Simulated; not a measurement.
# Dy2C4Ni2, PBE +U: a self-consistent calculation at fixed positions

Program: an electronic-structure code (development build), plane waves with its own PAW datasets. The cell is strained, with displaced atoms. It was generated, and needn't be a real material.

## Input

Lengths are in Å, energies in eV and positions fractional. Keys for the starting density, mixing and convergence are left out.

```yaml
crystal:
  lattice:
    - [-6.981908, -0.130426, 0.133836]
    - [-0.097905, -2.259688, 3.13172]
    - [-0.015471, 2.201506, 3.088311]
  atoms:
    - { symbol: Dy, position: [0.001206, 0.996937, 0.011106], spin: 5.0 }
    - { symbol: Dy, position: [0.501636, 0.003233, 0.993895], spin: 5.0 }
    - { symbol: C, position: [0.252515, 0.141423, 0.463235] }
    - { symbol: C, position: [0.750033, 0.148263, 0.455013] }
    - { symbol: C, position: [0.255845, 0.462424, 0.148893] }
    - { symbol: C, position: [0.754409, 0.461945, 0.140887] }
    - { symbol: Ni, position: [0.249995, 0.617199, 0.62023], spin: 2.0 }
    - { symbol: Ni, position: [0.754857, 0.60679, 0.625465], spin: 2.0 }
kpoints:
  mp_grid: { grid: [3, 5, 5], shift: [0.0, 0.0, 0.0] }
magnetization:
  spin_polarized: true
scf:
  occupations: { method: tetrahedron }
hamiltonian:
  pseudopotentials: { kind: paw }
  xc: pbe
  hubbard:
    projectors: all-electron-ortho-atomic
    sites:
      - { species: Dy, l: f, u_eff: 5.69 }
      - { species: Ni, l: d, u_eff: 2.97 }
basis:
  ecutwfc: 420
```

## Result

- Free energy: -33891.6728 eV per cell, -4236.4591 eV per atom (its zero depends on the PAW datasets)
- Valence electrons: 92
- k-points at the start of the run: 38
- Spin: collinear
- Total spin moment of the cell: about 10.3 μB

Electrons near each atom are the smooth valence density's integral over a sphere (radii in Å: Dy 1.40, C 1.06, Ni 1.38). The spheres may overlap, only waves up to 11 Å⁻¹ are summed, and the values aren't ionic charges. The spin moments are the program's own, from other spheres that don't overlap.

| Atom | Electrons | Spin moment, μB |
|---|---|---|
| Dy 1 | 17.80 | 4.99 |
| Dy 2 | 17.80 | 4.99 |
| C 3 | 4.13 | -0.01 |
| C 4 | 4.13 | -0.01 |
| C 5 | 4.14 | -0.01 |
| C 6 | 4.21 | -0.01 |
| Ni 7 | 18.46 | 0.08 |
| Ni 8 | 18.45 | 0.08 |

Long-wave Fourier components of the smooth valence density, as its integral over the cell times exp(-iG·r), in electrons:

| h k l | d, Å | Re | Im |
|---|---|---|---|
| 1 0 0 | 6.975 | 0.43 | 0.04 |
| 0 1 0 | 3.654 | 3.77 | 13.5 |
| 0 0 1 | 3.592 | 4.99 | 14.5 |
| 2 0 0 | 3.487 | -12.1 | 0.83 |
| 1 1 0 | 3.308 | 0.46 | 0.19 |
| 1 0 -1 | 3.204 | 0.00 | 1.58 |
| 1 0 1 | 3.183 | -0.59 | -0.58 |
| 1 -1 0 | 3.170 | -1.13 | -1.46 |
| 0 1 1 | 3.108 | 20.4 | -22.1 |
| 1 1 1 | 2.879 | 0.14 | -0.91 |
| 1 -1 -1 | 2.801 | 0.02 | 1.63 |
| 2 1 0 | 2.591 | 42.4 | -13.5 |
| 2 0 -1 | 2.513 | 40.9 | 12.9 |
| 2 0 1 | 2.492 | 40.0 | -14.5 |

This state isn't known to be the ground state. An open f shell has many self-consistent states, and a run often ends in a higher one.
